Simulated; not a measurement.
# La2, r2SCAN: a self-consistent calculation at fixed positions

Program: an electronic-structure code (development build), plane waves with its own PAW datasets. The system is an isolated atom, molecule or cluster in a periodic box.

## Input

Lengths are in Å, energies in eV and positions fractional. Keys for the starting density, mixing and convergence are left out.

```yaml
crystal:
  lattice:
    - [12.125922, 0.0, 0.0]
    - [0.0, 12.064769, 0.0]
    - [0.0, 0.0, 13.814941]
  atoms:
    - { symbol: La, position: [0.15285, 0.677583, 0.175092] }
    - { symbol: La, position: [0.050845, 0.445842, 0.327508] }
kpoints:
  mp_grid: { grid: [1, 1, 1], shift: [0.0, 0.0, 0.0] }
magnetization:
  spin_polarized: false
scf:
  occupations: { method: fermi_dirac }
  lower_state_search: "off"
hamiltonian:
  pseudopotentials: { kind: paw }
  xc: r2scan
basis:
  ecutwfc: 500
```

## Result

- Free energy: -12521.9824 eV per cell, -6260.9912 eV per atom (its zero depends on the PAW datasets)
- Energy extrapolated to zero smearing: -12521.7832 eV per cell
- Valence electrons: 22
- k-points at the start of the run: 1
- Spin: not polarised

Electrons near each atom are the smooth valence density's integral over a sphere (radii in Å: La 1.40). The spheres may overlap, only waves up to 11 Å⁻¹ are summed, and the values aren't ionic charges.

| Atom | Electrons |
|---|---|
| La 1 | 8.14 |
| La 2 | 8.14 |

Long-wave Fourier components of the smooth valence density, as its integral over the cell times exp(-iG·r), in electrons:

| h k l | d, Å | Re | Im |
|---|---|---|---|
| 0 0 1 | 13.815 | -0.15 | -18.4 |
| 1 0 0 | 12.126 | 15.4 | -11.5 |
| 0 1 0 | 12.065 | -14.1 | 5.75 |
| 1 0 1 | 9.113 | -11.4 | -15.1 |
| 1 0 -1 | 9.113 | 7.92 | 10.8 |
| 0 1 1 | 9.087 | 7.14 | 17.1 |
| 0 1 -1 | 9.087 | -2.65 | -6.64 |
| 1 1 0 | 8.553 | -4.95 | 8.20 |
| 1 -1 0 | 8.553 | -16.7 | 4.31 |
| 1 1 1 | 7.272 | 12.9 | 7.64 |
| 1 1 -1 | 7.272 | -1.18 | -0.72 |
| 1 -1 1 | 7.272 | 2.92 | 11.0 |
| 1 -1 -1 | 7.272 | -4.28 | -17.2 |
| 0 0 2 | 6.907 | -10.1 | 0.17 |

This state isn't known to be the ground state.
